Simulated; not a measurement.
# TlCs2F6Bi, r2SCAN with spin-orbit coupling: a self-consistent calculation at fixed positions

Program: an electronic-structure code (development build), plane waves with its own PAW datasets. The cell is strained, with displaced atoms. It was generated, and needn't be a real material.

## Input

Lengths are in Å, energies in eV and positions fractional. Keys for the starting density, mixing and convergence are left out.

```yaml
crystal:
  lattice:
    - [0.115149, 4.648864, 4.84799]
    - [4.79478, 0.005829, 4.95731]
    - [4.774623, 4.738028, 0.025986]
  atoms:
    - { symbol: Tl, position: [0.556404, 0.510949, 0.42138] }
    - { symbol: Cs, position: [0.270127, 0.200527, 0.284658] }
    - { symbol: Cs, position: [0.7318, 0.72921, 0.757419] }
    - { symbol: F, position: [0.785674, 0.24069, 0.222792] }
    - { symbol: F, position: [0.252929, 0.773875, 0.194248] }
    - { symbol: F, position: [0.251945, 0.819412, 0.712877] }
    - { symbol: F, position: [0.751542, 0.257712, 0.786206] }
    - { symbol: F, position: [0.247325, 0.209656, 0.788207] }
    - { symbol: F, position: [0.754662, 0.758272, 0.231048] }
    - { symbol: Bi, position: [0.990669, 0.994668, 0.993874] }
kpoints:
  mp_grid: { grid: [4, 3, 3], shift: [0.5, 0.0, 0.5] }
magnetization:
  noncollinear: true
  spin_orbit: true
scf:
  occupations: { method: fermi_dirac }
hamiltonian:
  pseudopotentials: { kind: paw_fr }
  xc: r2scan
basis:
  ecutwfc: 500
```

## Result

- Free energy: -40014.4237 eV per cell, -4001.4424 eV per atom (its zero depends on the PAW datasets)
- Energy extrapolated to zero smearing: -40014.4237 eV per cell
- Valence electrons: 88
- k-points at the start of the run: 18
- Spin: spinor wavefunctions, with every site's spin moment under 0.01 μB

Electrons near each atom are the smooth valence density's integral over a sphere (radii in Å: Tl 1.40, Cs 1.40, F 0.96, Bi 1.40). The spheres may overlap, only waves up to 11 Å⁻¹ are summed, and the values aren't ionic charges.

| Atom | Electrons |
|---|---|
| Tl 1 | 11.31 |
| Cs 2 | 6.69 |
| Cs 3 | 6.68 |
| F 4 | 6.74 |
| F 5 | 6.73 |
| F 6 | 6.72 |
| F 7 | 6.74 |
| F 8 | 6.68 |
| F 9 | 6.74 |
| Bi 10 | 12.75 |

Long-wave Fourier components of the smooth valence density, as its integral over the cell times exp(-iG·r), in electrons:

| h k l | d, Å | Re | Im |
|---|---|---|---|
| 1 1 1 | 5.561 | 7.12 | 0.55 |
| 0 1 0 | 5.548 | 8.29 | 0.82 |
| 0 0 1 | 5.522 | 7.21 | -4.24 |
| 1 0 0 | 5.384 | 2.01 | 3.97 |
| 1 1 0 | 4.888 | 21.5 | -12.0 |
| 0 1 1 | 4.725 | 21.8 | 3.64 |
| 1 0 1 | 4.689 | 23.0 | 3.49 |
| 1 2 1 | 3.446 | 13.3 | 3.69 |
| 0 1 -1 | 3.414 | 11.0 | -5.92 |
| 1 1 2 | 3.363 | 12.2 | 3.67 |
| 2 1 1 | 3.354 | 11.4 | -2.08 |
| 1 0 -1 | 3.350 | 9.75 | -2.38 |
| 1 -1 0 | 3.295 | 11.7 | -6.47 |
| 1 2 0 | 2.959 | 2.62 | 1.18 |

This state isn't known to be the ground state.
